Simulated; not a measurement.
# Cu2S5, PBE: a self-consistent calculation at fixed positions

Program: an electronic-structure code (development build), plane waves with its own PAW datasets. The system is an isolated atom, molecule or cluster in a periodic box.

## Input

Lengths are in Å, energies in eV and positions fractional. Keys for the starting density, mixing and convergence are left out.

```yaml
crystal:
  lattice:
    - [16.806428, 0.0, 0.0]
    - [0.0, 16.806428, 0.0]
    - [0.0, 0.0, 16.806428]
  atoms:
    - { symbol: Cu, position: [0.5, 0.5, 0.5] }
    - { symbol: S, position: [0.582149256, 0.419096655, 0.420764831] }
    - { symbol: S, position: [0.417850744, 0.580903345, 0.420764831] }
    - { symbol: S, position: [0.419096655, 0.417850744, 0.579235169] }
    - { symbol: S, position: [0.580903345, 0.582149256, 0.579235169] }
    - { symbol: Cu, position: [0.5, 0.66180669, 0.341529662] }
    - { symbol: S, position: [0.582149256, 0.742710034, 0.420764831] }
kpoints:
  mp_grid: { grid: [1, 1, 1], shift: [0.0, 0.0, 0.0] }
magnetization:
  spin_polarized: false
scf:
  occupations: { method: fermi_dirac }
  lower_state_search: "off"
hamiltonian:
  pseudopotentials: { kind: paw }
  xc: pbe
basis:
  ecutwfc: 420
```

## Result

- Free energy: -17750.2662 eV per cell, -2535.7523 eV per atom (its zero depends on the PAW datasets)
- Energy extrapolated to zero smearing: -17749.8470 eV per cell
- Valence electrons: 68
- k-points at the start of the run: 1
- Spin: not polarised

Electrons near each atom are the smooth valence density's integral over a sphere (radii in Å: Cu 1.40, S 1.32). The spheres may overlap, only waves up to 11 Å⁻¹ are summed, and the values aren't ionic charges.

| Atom | Electrons |
|---|---|
| Cu 1 | 18.43 |
| S 2 | 4.86 |
| S 3 | 5.01 |
| S 4 | 4.86 |
| S 5 | 4.84 |
| Cu 6 | 18.10 |
| S 7 | 4.87 |

Long-wave Fourier components of the smooth valence density, as its integral over the cell times exp(-iG·r), in electrons:

| h k l | d, Å | Re | Im |
|---|---|---|---|
| 0 0 1 | 16.806 | -54.7 | -18.4 |
| 0 1 0 | 16.806 | -49.3 | 21.7 |
| 1 0 0 | 16.806 | -63.0 | 2.92 |
| 0 1 1 | 11.884 | 57.4 | -5.33 |
| 0 1 -1 | 11.884 | 25.7 | -21.9 |
| 1 0 1 | 11.884 | 51.9 | 15.3 |
| 1 0 -1 | 11.884 | 49.1 | -20.3 |
| 1 1 0 | 11.884 | 43.0 | -20.8 |
| 1 -1 0 | 11.884 | 48.6 | 20.5 |
| 1 1 1 | 9.703 | -51.6 | 3.53 |
| 1 1 -1 | 9.703 | -20.8 | 22.2 |
| 1 -1 1 | 9.703 | -25.8 | -19.6 |
| 1 -1 -1 | 9.703 | -56.2 | -5.66 |
| 0 0 2 | 8.403 | 25.6 | 21.1 |

This state isn't known to be the ground state.
